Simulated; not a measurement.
# Ca2O3Cu, PBE: a self-consistent calculation at fixed positions

Program: an electronic-structure code (development build), plane waves with its own PAW datasets. The cell matches entry 1525978 of the Crystallography Open Database, at 0.968 times its volume per atom.

## Input

Lengths are in Å, energies in eV and positions fractional. Keys for the starting density, mixing and convergence are left out.

```yaml
crystal:
  lattice:
    - [-6.04967608, 1.86140074, 1.60863014]
    - [6.04967608, -1.86140074, 1.60863014]
    - [6.04967608, 1.86140074, -1.60863014]
  atoms:
    - { symbol: Ca, position: [0.5, 0.161, 0.661] }
    - { symbol: Ca, position: [0.5, 0.839, 0.339] }
    - { symbol: O, position: [0.0, 0.0, 0.0] }
    - { symbol: Cu, position: [0.5, 0.0, 0.5] }
    - { symbol: O, position: [0.5, 0.339, 0.839] }
    - { symbol: O, position: [0.5, 0.661, 0.161] }
kpoints:
  mp_grid: { grid: [7, 6, 5], shift: [0.5, 0.5, 0.5] }
magnetization:
  spin_polarized: false
scf:
  occupations: { method: methfessel_paxton, width: 0.016 }
  lower_state_search: "off"
hamiltonian:
  pseudopotentials: { kind: paw }
  xc: pbe
basis:
  ecutwfc: 420
```

## Result

- Free energy: -11957.5888 eV per cell, -1992.9315 eV per atom (its zero depends on the PAW datasets)
- Energy extrapolated to zero smearing: -11957.5888 eV per cell
- Valence electrons: 57
- k-points at the start of the run: 105
- Spin: not polarised

Electrons near each atom are the smooth valence density's integral over a sphere (radii in Å: Ca 1.40, O 0.95, Cu 1.40). The spheres may overlap, only waves up to 11 Å⁻¹ are summed, and the values aren't ionic charges.

| Atom | Electrons |
|---|---|
| Ca 1 | 9.32 |
| Ca 2 | 9.32 |
| O 3 | 5.58 |
| Cu 4 | 19.98 |
| O 5 | 5.60 |
| O 6 | 5.60 |

Long-wave Fourier components of the smooth valence density, as its integral over the cell times exp(-iG·r), in electrons:

| h k l | d, Å | Re | Im |
|---|---|---|---|
| 1 -1 -1 | 6.050 | 10.9 | 0.00 |
| 0 0 1 | 3.558 | -12.1 | 0.00 |
| 1 -1 0 | 3.558 | -12.1 | 0.00 |
| 0 1 0 | 3.109 | 20.6 | 0.00 |
| 1 0 -1 | 3.109 | 20.6 | 0.00 |
| 2 -2 -2 | 3.025 | 6.33 | 0.00 |
| 1 -1 -2 | 2.736 | -7.82 | 0.00 |
| 2 -2 -1 | 2.736 | -7.82 | 0.00 |
| 1 -2 -1 | 2.515 | 15.4 | 0.00 |
| 2 -1 -2 | 2.515 | 15.4 | 0.00 |
| 0 1 -1 | 2.434 | -26.4 | 0.00 |
| 1 0 0 | 2.434 | -26.4 | 0.00 |
| 0 1 1 | 2.258 | -2.24 | 0.00 |
| 1 0 -2 | 2.258 | -2.24 | 0.00 |

This state isn't known to be the ground state.
